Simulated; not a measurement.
# Rh2Mn2, r2SCAN: a self-consistent calculation at fixed positions

Program: an electronic-structure code (development build), plane waves with its own PAW datasets. The cell is strained, with displaced atoms. It was generated, and needn't be a real material.

## Input

Lengths are in Å, energies in eV and positions fractional. Keys for the starting density, mixing and convergence are left out.

```yaml
crystal:
  lattice:
    - [3.128846, -0.022689, -3.222377]
    - [-0.070645, 3.118845, -0.047956]
    - [3.051306, -0.118601, 3.144837]
  atoms:
    - { symbol: Rh, position: [0.987218, 0.491923, 0.450176] }
    - { symbol: Rh, position: [0.45816, 0.473001, 0.919202] }
    - { symbol: Mn, position: [0.985915, 0.070544, 0.983452] }
    - { symbol: Mn, position: [0.537411, 0.198454, 0.413778] }
kpoints:
  mp_grid: { grid: [4, 6, 4], shift: [0.0, 0.5, 0.5] }
magnetization:
  spin_polarized: false
scf:
  occupations: { method: cold, width: 0.0289 }
  lower_state_search: "off"
hamiltonian:
  pseudopotentials: { kind: paw }
  xc: r2scan
basis:
  ecutwfc: 500
```

## Result

- Free energy: -20634.3453 eV per cell, -5158.5863 eV per atom (its zero depends on the PAW datasets)
- Energy extrapolated to zero smearing: -20634.3450 eV per cell
- Valence electrons: 64
- k-points at the start of the run: 48
- Spin: not polarised

Electrons near each atom are the smooth valence density's integral over a sphere (radii in Å: Rh 1.40, Mn 1.40). The spheres may overlap, only waves up to 11 Å⁻¹ are summed, and the values aren't ionic charges.

| Atom | Electrons |
|---|---|
| Rh 1 | 16.34 |
| Rh 2 | 16.26 |
| Mn 3 | 14.45 |
| Mn 4 | 14.78 |

Long-wave Fourier components of the smooth valence density, as its integral over the cell times exp(-iG·r), in electrons:

| h k l | d, Å | Re | Im |
|---|---|---|---|
| 1 0 0 | 4.489 | 0.71 | 1.58 |
| 0 0 1 | 4.375 | 0.68 | -2.72 |
| 1 0 -1 | 3.182 | -3.40 | -2.41 |
| 0 1 0 | 3.115 | -8.95 | -17.1 |
| 1 0 1 | 3.087 | 2.49 | -6.68 |
| 0 1 -1 | 2.605 | 10.3 | 4.94 |
| 1 -1 0 | 2.573 | 3.07 | -2.59 |
| 1 1 0 | 2.546 | 7.11 | 8.58 |
| 0 1 1 | 2.475 | 3.05 | 0.48 |
| 1 1 -1 | 2.262 | 19.4 | -13.2 |
| 1 -1 1 | 2.245 | 20.6 | 20.3 |
| 2 0 0 | 2.245 | 30.1 | 2.87 |
| 1 -1 -1 | 2.192 | 28.8 | 1.90 |
| 0 0 2 | 2.188 | 21.9 | 19.7 |

This state isn't known to be the ground state.
